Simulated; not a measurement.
# Ag6Sb2, a composed functional: a self-consistent calculation at fixed positions

Program: an electronic-structure code (development build), plane waves with its own PAW datasets. The cell matches entry 1510041 of the Crystallography Open Database, at 1.013 times its volume per atom.

## Input

Lengths are in Å, energies in eV and positions fractional. Keys for the starting density, mixing and convergence are left out.

```yaml
crystal:
  lattice:
    - [6.0166387, 0.0, 0.0]
    - [0.0, 4.8715689, 0.0]
    - [0.0, 0.0, 5.2633033]
  atoms:
    - { symbol: Ag, position: [0.25, 0.0, 0.833] }
    - { symbol: Ag, position: [0.75, 0.0, 0.833] }
    - { symbol: Ag, position: [0.75, 0.5, 0.167] }
    - { symbol: Ag, position: [0.25, 0.5, 0.167] }
    - { symbol: Sb, position: [0.0, 0.0, 0.333] }
    - { symbol: Sb, position: [0.5, 0.5, 0.667] }
    - { symbol: Ag, position: [0.0, 0.5, 0.667] }
    - { symbol: Ag, position: [0.5, 0.0, 0.333] }
kpoints:
  mp_grid: { grid: [3, 4, 4], shift: [0.0, 0.5, 0.5] }
magnetization:
  spin_polarized: false
scf:
  occupations: { method: gaussian, width: 0.2736 }
  lower_state_search: "off"
hamiltonian:
  pseudopotentials: { kind: paw }
  xc: { exchange: { pbe: 0.85, b88: 0.15 }, correlation: pbe }
basis:
  ecutwfc: 420
```

## Result

- Free energy: -58534.7136 eV per cell, -7316.8392 eV per atom (its zero depends on the PAW datasets)
- Energy extrapolated to zero smearing: -58534.6751 eV per cell
- Valence electrons: 144
- k-points at the start of the run: 8
- Spin: not polarised

Electrons near each atom are the smooth valence density's integral over a sphere (radii in Å: Ag 1.40, Sb 1.40). The spheres may overlap, only waves up to 11 Å⁻¹ are summed, and the values aren't ionic charges.

| Atom | Electrons |
|---|---|
| Ag 1 | 18.04 |
| Ag 2 | 18.04 |
| Ag 3 | 18.04 |
| Ag 4 | 18.04 |
| Sb 5 | 13.08 |
| Sb 6 | 13.08 |
| Ag 7 | 18.05 |
| Ag 8 | 18.05 |

Long-wave Fourier components of the smooth valence density, as its integral over the cell times exp(-iG·r), in electrons:

| h k l | d, Å | Re | Im |
|---|---|---|---|
| 0 0 1 | 5.263 | 4.16 | 0.00 |
| 1 0 1 | 3.961 | 0.00 | 7.09 |
| 1 0 -1 | 3.961 | 0.00 | -7.09 |
| 1 1 0 | 3.786 | -8.13 | 0.00 |
| 1 -1 0 | 3.786 | -8.13 | 0.00 |
| 0 1 1 | 3.575 | 0.00 | 6.94 |
| 0 1 -1 | 3.575 | 0.00 | -6.94 |
| 1 1 1 | 3.074 | 3.78 | 0.00 |
| 1 1 -1 | 3.074 | 3.78 | 0.00 |
| 1 -1 1 | 3.074 | 3.78 | 0.00 |
| 1 -1 -1 | 3.074 | 3.78 | 0.00 |
| 2 0 0 | 3.008 | -7.57 | 0.00 |
| 0 0 2 | 2.632 | -42.2 | 0.00 |
| 2 0 1 | 2.612 | -41.5 | 0.00 |

This state isn't known to be the ground state.
